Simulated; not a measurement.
# Al3Zn2, a composed functional: a self-consistent calculation at fixed positions

Program: an electronic-structure code (development build), plane waves with its own PAW datasets. The cell is a known structure type with other elements put in, then strained and with its atoms displaced. It was generated, and needn't be a real material.

## Input

Lengths are in Å, energies in eV and positions fractional. Keys for the starting density, mixing and convergence are left out.

```yaml
crystal:
  lattice:
    - [7.055529, -0.001764, 0.006745]
    - [-0.001463, 5.716377, 0.013083]
    - [0.004548, 0.010635, 4.722574]
  atoms:
    - { symbol: Al, position: [0.487172, 0.041412, 0.93805] }
    - { symbol: Zn, position: [0.539834, 0.5301, 0.515763] }
    - { symbol: Al, position: [0.025142, 0.989338, 0.533329] }
    - { symbol: Zn, position: [0.435538, 0.983773, 0.510712] }
    - { symbol: Al, position: [0.034883, 0.988905, 0.020115] }
kpoints:
  mp_grid: { grid: [3, 3, 4], shift: [0.0, 0.0, 0.0] }
magnetization:
  spin_polarized: false
scf:
  occupations: { method: gaussian, width: 0.1047 }
  lower_state_search: "off"
hamiltonian:
  pseudopotentials: { kind: paw }
  xc: { exchange: r2scan, correlation: pbesol }
basis:
  ecutwfc: 500
```

## Result

- Free energy: -8282.0925 eV per cell, -1656.4185 eV per atom (its zero depends on the PAW datasets)
- Energy extrapolated to zero smearing: -8282.0808 eV per cell
- Valence electrons: 33
- k-points at the start of the run: 19
- Spin: not polarised

Electrons near each atom are the smooth valence density's integral over a sphere (radii in Å: Al 1.40, Zn 1.40). The spheres may overlap, only waves up to 11 Å⁻¹ are summed, and the values aren't ionic charges.

| Atom | Electrons |
|---|---|
| Al 1 | 1.99 |
| Zn 2 | 10.81 |
| Al 3 | 1.97 |
| Zn 4 | 11.33 |
| Al 5 | 1.96 |

Long-wave Fourier components of the smooth valence density, as its integral over the cell times exp(-iG·r), in electrons:

| h k l | d, Å | Re | Im |
|---|---|---|---|
| 1 0 0 | 7.056 | -18.8 | -2.65 |
| 0 1 0 | 5.716 | 5.80 | 2.87 |
| 0 0 1 | 4.723 | -18.9 | 2.42 |
| 1 -1 0 | 4.443 | 1.70 | -4.73 |
| 1 1 0 | 4.440 | 1.58 | -9.20 |
| 1 0 1 | 3.928 | 17.2 | -0.56 |
| 1 0 -1 | 3.921 | 17.0 | 3.11 |
| 0 1 1 | 3.649 | 0.42 | -2.69 |
| 0 1 -1 | 3.633 | 0.76 | -3.02 |
| 2 0 0 | 3.528 | 16.7 | 1.79 |
| 1 1 1 | 3.243 | -0.12 | 8.06 |
| 1 -1 -1 | 3.240 | -1.21 | 2.81 |
| 1 -1 1 | 3.232 | -0.54 | 3.04 |
| 1 1 -1 | 3.227 | -1.41 | 7.89 |

This state isn't known to be the ground state.
